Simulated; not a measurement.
# Li2Mn4N8, PBE: a self-consistent calculation at fixed positions

Program: an electronic-structure code (development build), plane waves with its own PAW datasets. The cell is a known structure type with other elements put in, at an estimated volume. It was generated, and needn't be a real material.

## Input

Lengths are in Å, energies in eV and positions fractional. Keys for the starting density, mixing and convergence are left out.

```yaml
crystal:
  lattice:
    - [0.0, 4.16824699, 4.16824699]
    - [4.16824699, 0.0, 4.16824699]
    - [4.16824699, 4.16824699, 0.0]
  atoms:
    - { symbol: Li, position: [0.125, 0.125, 0.125] }
    - { symbol: Li, position: [0.875, 0.875, 0.875] }
    - { symbol: Mn, position: [0.5, 0.5, 0.5], spin: 4.5 }
    - { symbol: Mn, position: [0.0, 0.5, 0.5], spin: 4.5 }
    - { symbol: Mn, position: [0.5, 0.5, 0.0], spin: 4.5 }
    - { symbol: Mn, position: [0.5, 0.0, 0.5], spin: 4.5 }
    - { symbol: "N", position: [0.26341, 0.26341, 0.26341] }
    - { symbol: "N", position: [0.29023, 0.73659, 0.73659] }
    - { symbol: "N", position: [0.26341, 0.26341, 0.70977] }
    - { symbol: "N", position: [0.73659, 0.29023, 0.73659] }
    - { symbol: "N", position: [0.70977, 0.26341, 0.26341] }
    - { symbol: "N", position: [0.73659, 0.73659, 0.73659] }
    - { symbol: "N", position: [0.26341, 0.70977, 0.26341] }
    - { symbol: "N", position: [0.73659, 0.73659, 0.29023] }
kpoints:
  mp_grid: { grid: [4, 4, 4], shift: [0.0, 0.0, 0.0] }
magnetization:
  spin_polarized: true
scf:
  occupations: { method: fermi_dirac }
hamiltonian:
  pseudopotentials: { kind: paw }
  xc: pbe
basis:
  ecutwfc: 420
```

## Result

- Free energy: -19073.9133 eV per cell, -1362.4224 eV per atom (its zero depends on the PAW datasets)
- Energy extrapolated to zero smearing: -19073.7734 eV per cell
- Valence electrons: 106
- k-points at the start of the run: 8
- Spin: collinear
- Total spin moment of the cell: about 6.5 μB

Electrons near each atom are the smooth valence density's integral over a sphere (radii in Å: Li 1.40, Mn 1.40, N 1.02). The spheres may overlap, only waves up to 11 Å⁻¹ are summed, and the values aren't ionic charges. The spin moments are the program's own, from other spheres that don't overlap.

| Atom | Electrons | Spin moment, μB |
|---|---|---|
| Li 1 | 3.47 | -0.01 |
| Li 2 | 3.47 | -0.01 |
| Mn 3 | 15.47 | 2.09 |
| Mn 4 | 15.47 | 2.09 |
| Mn 5 | 15.47 | 2.09 |
| Mn 6 | 15.47 | 2.09 |
| N 7 | 4.76 | -0.30 |
| N 8 | 4.76 | -0.30 |
| N 9 | 4.76 | -0.30 |
| N 10 | 4.76 | -0.30 |
| N 11 | 4.76 | -0.30 |
| N 12 | 4.76 | -0.30 |
| N 13 | 4.76 | -0.30 |
| N 14 | 4.76 | -0.30 |

Long-wave Fourier components of the smooth valence density, as its integral over the cell times exp(-iG·r), in electrons:

| h k l | d, Å | Re | Im |
|---|---|---|---|
| 0 0 1 | 4.813 | -26.2 | 0.00 |
| 0 1 0 | 4.813 | -26.2 | 0.00 |
| 1 0 0 | 4.813 | -26.2 | 0.00 |
| 1 1 1 | 4.813 | 26.2 | 0.00 |
| 0 1 -1 | 2.947 | 4.44 | 0.00 |
| 1 0 -1 | 2.947 | 4.44 | 0.00 |
| 1 1 2 | 2.947 | -4.44 | 0.00 |
| 1 2 1 | 2.947 | -4.44 | 0.00 |
| 1 -1 0 | 2.947 | 4.44 | 0.00 |
| 2 1 1 | 2.947 | -4.44 | 0.00 |
| 0 1 2 | 2.514 | -19.6 | 0.00 |
| 0 2 1 | 2.514 | -19.6 | 0.00 |
| 1 0 2 | 2.514 | -19.6 | 0.00 |
| 1 1 -1 | 2.514 | 19.6 | 0.00 |

This state isn't known to be the ground state.
